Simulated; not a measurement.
# CuO2Ca2Cl2, PBE: a self-consistent calculation at fixed positions

Program: an electronic-structure code (development build), plane waves with its own PAW datasets. The cell is strained, with displaced atoms. It was generated, and needn't be a real material.

## Input

Lengths are in Å, energies in eV and positions fractional. Keys for the starting density, mixing and convergence are left out.

```yaml
crystal:
  lattice:
    - [-0.029198, 3.841295, 0.058083]
    - [4.057257, -0.029198, 0.082525]
    - [1.854198, 1.793555, -7.517601]
  atoms:
    - { symbol: Cu, position: [0.027768, 0.017597, 0.986772] }
    - { symbol: O, position: [0.500306, 0.00835, 0.995404] }
    - { symbol: O, position: [0.998827, 0.48162, 0.005503] }
    - { symbol: Ca, position: [0.390246, 0.390041, 0.20211] }
    - { symbol: Ca, position: [0.615702, 0.601565, 0.790328] }
    - { symbol: Cl, position: [0.190027, 0.157456, 0.639531] }
    - { symbol: Cl, position: [0.808939, 0.811876, 0.368211] }
kpoints:
  mp_grid: { grid: [5, 5, 3], shift: [0.0, 0.5, 0.5] }
magnetization:
  spin_polarized: false
scf:
  occupations: { method: fermi_dirac }
  lower_state_search: "off"
hamiltonian:
  pseudopotentials: { kind: paw }
  xc: pbe
basis:
  ecutwfc: 420
```

## Result

- Free energy: -13561.7629 eV per cell, -1937.3947 eV per atom (its zero depends on the PAW datasets)
- Energy extrapolated to zero smearing: -13561.7477 eV per cell
- Valence electrons: 65
- k-points at the start of the run: 38
- Spin: not polarised

Electrons near each atom are the smooth valence density's integral over a sphere (radii in Å: Cu 1.40, O 0.95, Ca 1.40, Cl 1.28). The spheres may overlap, only waves up to 11 Å⁻¹ are summed, and the values aren't ionic charges.

| Atom | Electrons |
|---|---|
| Cu 1 | 19.15 |
| O 2 | 5.68 |
| O 3 | 5.65 |
| Ca 4 | 8.43 |
| Ca 5 | 8.43 |
| Cl 6 | 6.25 |
| Cl 7 | 6.23 |

Long-wave Fourier components of the smooth valence density, as its integral over the cell times exp(-iG·r), in electrons:

| h k l | d, Å | Re | Im |
|---|---|---|---|
| 0 0 1 | 7.580 | 26.1 | 1.76 |
| 0 1 0 | 3.958 | 9.68 | -2.48 |
| 0 1 1 | 3.877 | 8.44 | -1.28 |
| 0 0 2 | 3.790 | 13.3 | 2.09 |
| 1 0 0 | 3.749 | 8.83 | -2.47 |
| 1 0 1 | 3.696 | 8.88 | -1.86 |
| 0 1 -1 | 3.229 | 11.5 | -4.90 |
| 1 0 -1 | 3.103 | 11.9 | -3.82 |
| 0 1 2 | 3.100 | 11.5 | 0.59 |
| 1 0 2 | 3.014 | 10.9 | -0.23 |
| 1 -1 0 | 2.810 | 22.3 | -1.73 |
| 1 1 1 | 2.766 | 21.8 | -2.27 |
| 1 1 0 | 2.642 | 3.14 | -4.48 |
| 1 -1 1 | 2.640 | 5.38 | 0.83 |

This state isn't known to be the ground state.
